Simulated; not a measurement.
# SiIr4Dy, r2SCAN: a self-consistent calculation at fixed positions

Program: an electronic-structure code (development build), plane waves with its own PAW datasets. The system is an isolated atom, molecule or cluster in a periodic box.

## Input

Lengths are in Å, energies in eV and positions fractional. Keys for the starting density, mixing and convergence are left out.

```yaml
crystal:
  lattice:
    - [15.423644, 0.0, 0.0]
    - [0.0, 15.423644, 0.0]
    - [0.0, 0.0, 15.423644]
  atoms:
    - { symbol: Si, position: [0.5, 0.5, 0.5] }
    - { symbol: Ir, position: [0.369431856, 0.5, 0.579946762], spin: 1 }
    - { symbol: Ir, position: [0.5, 0.630568144, 0.579946762], spin: 1 }
    - { symbol: Ir, position: [0.630568144, 0.5, 0.579946762], spin: 1 }
    - { symbol: Ir, position: [0.5, 0.369431856, 0.579946762], spin: 1 }
    - { symbol: Dy, position: [0.630568144, 0.369431856, 0.420053238], spin: 5 }
kpoints:
  mp_grid: { grid: [1, 1, 1], shift: [0.0, 0.0, 0.0] }
magnetization:
  spin_polarized: true
scf:
  occupations: { method: fermi_dirac }
hamiltonian:
  pseudopotentials: { kind: paw }
  xc: r2scan
basis:
  ecutwfc: 500
```

## Result

- Free energy: -59035.8279 eV per cell, -9839.3047 eV per atom (its zero depends on the PAW datasets)
- Energy extrapolated to zero smearing: -59035.6980 eV per cell
- Valence electrons: 92
- k-points at the start of the run: 1
- Spin: collinear
- Total spin moment of the cell: about -1.4 μB

Electrons near each atom are the smooth valence density's integral over a sphere (radii in Å: Si 1.40, Ir 1.40, Dy 1.40). The spheres may overlap, only waves up to 11 Å⁻¹ are summed, and the values aren't ionic charges. The spin moments are the program's own, from other spheres that don't overlap.

| Atom | Electrons | Spin moment, μB |
|---|---|---|
| Si 1 | 3.80 | -0.02 |
| Ir 2 | 15.61 | -1.25 |
| Ir 3 | 15.61 | -1.25 |
| Ir 4 | 15.68 | -0.91 |
| Ir 5 | 15.68 | -0.91 |
| Dy 6 | 17.70 | 4.44 |

Long-wave Fourier components of the smooth valence density, as its integral over the cell times exp(-iG·r), in electrons:

| h k l | d, Å | Re | Im |
|---|---|---|---|
| 0 0 1 | 15.424 | -79.2 | 22.9 |
| 0 1 0 | 15.424 | -73.1 | -14.0 |
| 1 0 0 | 15.424 | -73.1 | 14.0 |
| 0 1 1 | 10.906 | 56.6 | -8.20 |
| 0 1 -1 | 10.906 | 69.6 | 32.3 |
| 1 0 1 | 10.906 | 69.6 | -32.3 |
| 1 0 -1 | 10.906 | 56.6 | 8.20 |
| 1 1 0 | 10.906 | 67.0 | 0.00 |
| 1 -1 0 | 10.906 | 47.1 | -18.8 |
| 1 1 1 | 8.905 | -57.8 | 12.2 |
| 1 1 -1 | 8.905 | -57.8 | -12.2 |
| 1 -1 1 | 8.905 | -49.3 | 37.7 |
| 1 -1 -1 | 8.905 | -32.0 | -5.29 |
| 0 0 2 | 7.712 | 46.7 | -37.3 |

This state isn't known to be the ground state.
